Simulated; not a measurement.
# O2N4H8C2, r2SCAN: a self-consistent calculation at fixed positions

Program: an electronic-structure code (development build), plane waves with its own PAW datasets. The cell matches entry 1566501 of the Crystallography Open Database, at 0.976 times its volume per atom.

## Input

Lengths are in Å, energies in eV and positions fractional. Keys for the starting density, mixing and convergence are left out.

```yaml
crystal:
  lattice:
    - [5.53333846, 0.0, 0.0]
    - [0.0, 5.53333846, 0.0]
    - [0.0, 0.0, 4.64848046]
  atoms:
    - { symbol: O, position: [0.0, 0.5, 0.59627] }
    - { symbol: O, position: [0.5, 0.0, 0.40373] }
    - { symbol: "N", position: [0.14488, 0.64488, 0.17856] }
    - { symbol: "N", position: [0.64488, 0.85512, 0.82144] }
    - { symbol: "N", position: [0.85512, 0.35512, 0.17856] }
    - { symbol: "N", position: [0.35512, 0.14488, 0.82144] }
    - { symbol: H, position: [0.2542, 0.7542, 0.2914] }
    - { symbol: H, position: [0.7542, 0.7458, 0.7086] }
    - { symbol: H, position: [0.7458, 0.2458, 0.2914] }
    - { symbol: H, position: [0.2458, 0.2542, 0.7086] }
    - { symbol: H, position: [0.1433, 0.6433, 0.9678] }
    - { symbol: H, position: [0.6433, 0.8567, 0.0322] }
    - { symbol: H, position: [0.8567, 0.3567, 0.9678] }
    - { symbol: H, position: [0.3567, 0.1433, 0.0322] }
    - { symbol: C, position: [0.0, 0.5, 0.32821] }
    - { symbol: C, position: [0.5, 0.0, 0.67179] }
kpoints:
  mp_grid: { grid: [3, 3, 4], shift: [0.0, 0.0, 0.5] }
magnetization:
  spin_polarized: false
scf:
  occupations: { method: cold, width: 0.0576 }
hamiltonian:
  pseudopotentials: { kind: paw }
  xc: r2scan
basis:
  ecutwfc: 500
```

## Result

- Free energy: -3310.6942 eV per cell, -206.9184 eV per atom (its zero depends on the PAW datasets)
- Energy extrapolated to zero smearing: -3310.6942 eV per cell
- Valence electrons: 48
- k-points at the start of the run: 6
- Spin: not polarised

Electrons near each atom are the smooth valence density's integral over a sphere (radii in Å: O 0.95, N 1.02, H 0.66, C 1.06). The spheres may overlap, only waves up to 11 Å⁻¹ are summed, and the values aren't ionic charges.

| Atom | Electrons |
|---|---|
| O 1 | 6.03 |
| O 2 | 6.03 |
| N 3 | 5.73 |
| N 4 | 5.73 |
| N 5 | 5.73 |
| N 6 | 5.73 |
| H 7 | 0.97 |
| H 8 | 0.97 |
| H 9 | 0.97 |
| H 10 | 0.97 |
| H 11 | 1.02 |
| H 12 | 1.02 |
| H 13 | 1.02 |
| H 14 | 1.02 |
| C 15 | 5.74 |
| C 16 | 5.74 |

Long-wave Fourier components of the smooth valence density, as its integral over the cell times exp(-iG·r), in electrons:

| h k l | d, Å | Re | Im |
|---|---|---|---|
| 0 0 1 | 4.649 | -1.93 | 0.00 |
| 1 1 0 | 3.913 | -22.5 | 0.00 |
| 1 -1 0 | 3.913 | -22.5 | 0.00 |
| 0 1 1 | 3.559 | 0.00 | 6.89 |
| 0 1 -1 | 3.559 | 0.00 | -6.89 |
| 1 0 1 | 3.559 | 0.00 | -6.89 |
| 1 0 -1 | 3.559 | 0.00 | 6.89 |
| 1 1 1 | 2.993 | 6.32 | -9.69 |
| 1 1 -1 | 2.993 | 6.32 | 9.69 |
| 1 -1 1 | 2.993 | 6.32 | 9.69 |
| 1 -1 -1 | 2.993 | 6.32 | -9.69 |
| 0 2 0 | 2.767 | 6.63 | 0.00 |
| 2 0 0 | 2.767 | 6.63 | 0.00 |
| 1 2 0 | 2.475 | -10.3 | 0.00 |

This state isn't known to be the ground state.
